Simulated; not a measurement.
# Cu8S12Sn4Hg, r2SCAN: a self-consistent calculation at fixed positions

Program: an electronic-structure code (development build), plane waves with its own PAW datasets. The cell is a crystal's, with a point defect. It was generated, and needn't be a real material.

## Input

Lengths are in Å, energies in eV and positions fractional. Keys for the starting density, mixing and convergence are left out.

```yaml
crystal:
  lattice:
    - [4.293386, -0.200794, 6.532513]
    - [3.353086, -6.144404, 0.087756]
    - [5.740409, 6.330513, -6.9882]
  atoms:
    - { symbol: Cu, position: [0.390237, 0.365407, 0.877173] }
    - { symbol: Cu, position: [0.885814, 0.810469, 0.35998] }
    - { symbol: Cu, position: [0.365696, 0.865282, 0.400761] }
    - { symbol: Cu, position: [0.85523, 0.370557, 0.886694] }
    - { symbol: Cu, position: [0.199946, 0.430577, 0.216698] }
    - { symbol: Cu, position: [0.691493, 0.850885, 0.687827] }
    - { symbol: Cu, position: [0.026388, 0.350041, 0.553772] }
    - { symbol: Cu, position: [0.521257, 0.873718, 0.056438] }
    - { symbol: S, position: [0.443532, 0.524681, 0.345514] }
    - { symbol: S, position: [0.942147, 0.047817, 0.832757] }
    - { symbol: S, position: [0.293484, 0.524417, 0.685205] }
    - { symbol: S, position: [0.790926, 0.012968, 0.189876] }
    - { symbol: S, position: [0.100436, 0.020154, 0.477852] }
    - { symbol: S, position: [0.640111, 0.514605, 0.013584] }
    - { symbol: S, position: [0.106971, 0.511882, 0.969802] }
    - { symbol: S, position: [0.622811, 0.97783, 0.464793] }
    - { symbol: S, position: [0.334137, 0.971007, 0.179496] }
    - { symbol: S, position: [0.814474, 0.479742, 0.678847] }
    - { symbol: S, position: [0.445624, 0.002871, 0.863623] }
    - { symbol: S, position: [0.970964, 0.542139, 0.35277] }
    - { symbol: Sn, position: [0.019505, 0.834172, 0.023844] }
    - { symbol: Sn, position: [0.589785, 0.348158, 0.555213] }
    - { symbol: Sn, position: [0.23516, 0.880168, 0.68967] }
    - { symbol: Sn, position: [0.740503, 0.383743, 0.227791] }
    - { symbol: Hg, position: [0.209698, 0.632078, 0.433286] }
kpoints:
  mp_grid: { grid: [3, 3, 2], shift: [0.5, 0.5, 0.5] }
magnetization:
  spin_polarized: false
scf:
  occupations: { method: fermi_dirac, width: 0.0539 }
  lower_state_search: "off"
hamiltonian:
  pseudopotentials: { kind: paw }
  xc: r2scan
basis:
  ecutwfc: 500
```

## Result

- Free energy: -101897.8464 eV per cell, -4075.9139 eV per atom (its zero depends on the PAW datasets)
- Energy extrapolated to zero smearing: -101897.8100 eV per cell
- Valence electrons: 300
- k-points at the start of the run: 9
- Spin: not polarised

Electrons near each atom are the smooth valence density's integral over a sphere (radii in Å: Cu 1.40, S 1.32, Sn 1.40, Hg 1.40). The spheres may overlap, only waves up to 11 Å⁻¹ are summed, and the values aren't ionic charges.

| Atom | Electrons |
|---|---|
| Cu 1 | 18.30 |
| Cu 2 | 19.38 |
| Cu 3 | 18.85 |
| Cu 4 | 18.77 |
| Cu 5 | 18.46 |
| Cu 6 | 18.08 |
| Cu 7 | 18.54 |
| Cu 8 | 18.69 |
| S 9 | 5.77 |
| S 10 | 5.30 |
| S 11 | 5.34 |
| S 12 | 5.33 |
| S 13 | 5.51 |
| S 14 | 5.35 |
| S 15 | 5.56 |
| S 16 | 5.34 |
| S 17 | 5.29 |
| S 18 | 5.54 |
| S 19 | 5.35 |
| S 20 | 6.72 |
| Sn 21 | 12.28 |
| Sn 22 | 12.31 |
| Sn 23 | 12.29 |
| Sn 24 | 12.27 |
| Hg 25 | 19.51 |

Long-wave Fourier components of the smooth valence density, as its integral over the cell times exp(-iG·r), in electrons:

| h k l | d, Å | Re | Im |
|---|---|---|---|
| 0 0 1 | 10.447 | -22.7 | -8.92 |
| 1 0 0 | 7.325 | 5.24 | -11.4 |
| 1 0 -1 | 6.639 | 0.29 | 22.9 |
| 0 1 0 | 6.550 | -22.1 | 24.7 |
| 0 1 -1 | 6.133 | -23.3 | -23.3 |
| 1 1 -1 | 5.783 | -24.1 | -4.71 |
| 1 1 0 | 5.613 | -11.9 | 4.44 |
| 1 0 1 | 5.512 | -30.7 | 8.10 |
| 0 0 2 | 5.223 | 14.6 | 25.2 |
| 0 1 1 | 5.106 | 24.8 | -16.3 |
| 1 0 -2 | 4.711 | -14.2 | -19.2 |
| 1 1 -2 | 4.643 | 28.6 | -30.6 |
| 0 1 -2 | 4.555 | 8.35 | 21.1 |
| 1 1 1 | 4.389 | 8.80 | -1.14 |

This state isn't known to be the ground state.
